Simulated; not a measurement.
# NiSbHo, r2SCAN: a self-consistent calculation at fixed positions

Program: an electronic-structure code (development build), plane waves with its own PAW datasets. The cell is strained, with displaced atoms. It was generated, and needn't be a real material.

## Input

Lengths are in Å, energies in eV and positions fractional. Keys for the starting density, mixing and convergence are left out.

```yaml
crystal:
  lattice:
    - [-0.053247, 3.101435, 3.141599]
    - [3.098428, 0.014528, 3.073825]
    - [3.165151, 3.100382, -0.052195]
  atoms:
    - { symbol: Ni, position: [0.241994, 0.244078, 0.245739] }
    - { symbol: Sb, position: [0.019479, 0.052344, 0.965497] }
    - { symbol: Ho, position: [0.499888, 0.518804, 0.483625] }
kpoints:
  mp_grid: { grid: [5, 5, 5], shift: [0.0, 0.0, 0.5] }
magnetization:
  spin_polarized: false
scf:
  occupations: { method: cold, width: 0.0132 }
hamiltonian:
  pseudopotentials: { kind: paw }
  xc: r2scan
basis:
  ecutwfc: 500
```

## Result

- Free energy: -23674.3829 eV per cell, -7891.4610 eV per atom (its zero depends on the PAW datasets)
- Energy extrapolated to zero smearing: -23674.3829 eV per cell
- Valence electrons: 54
- k-points at the start of the run: 63
- Spin: not polarised

Electrons near each atom are the smooth valence density's integral over a sphere (radii in Å: Ni 1.38, Sb 1.40, Ho 1.40). The spheres may overlap, only waves up to 11 Å⁻¹ are summed, and the values aren't ionic charges.

| Atom | Electrons |
|---|---|
| Ni 1 | 17.90 |
| Sb 2 | 13.35 |
| Ho 3 | 19.05 |

Long-wave Fourier components of the smooth valence density, as its integral over the cell times exp(-iG·r), in electrons:

| h k l | d, Å | Re | Im |
|---|---|---|---|
| 1 0 0 | 3.658 | -4.26 | -16.1 |
| 0 0 1 | 3.656 | -4.71 | -14.2 |
| 1 1 1 | 3.578 | -6.89 | 12.5 |
| 0 1 0 | 3.555 | -4.78 | -16.2 |
| 0 1 1 | 3.157 | 9.25 | -2.16 |
| 1 1 0 | 3.132 | 8.23 | -6.89 |
| 1 0 1 | 3.094 | 8.99 | 1.22 |
| 1 0 -1 | 2.267 | 28.6 | -3.05 |
| 1 1 2 | 2.214 | 28.2 | 2.42 |
| 2 1 1 | 2.207 | 27.7 | -0.55 |
| 1 -1 0 | 2.205 | 28.0 | 2.72 |
| 0 1 -1 | 2.195 | 27.0 | -5.50 |
| 1 2 1 | 2.182 | 26.8 | -3.09 |
| 0 1 2 | 1.920 | -4.30 | 9.82 |

This state isn't known to be the ground state.
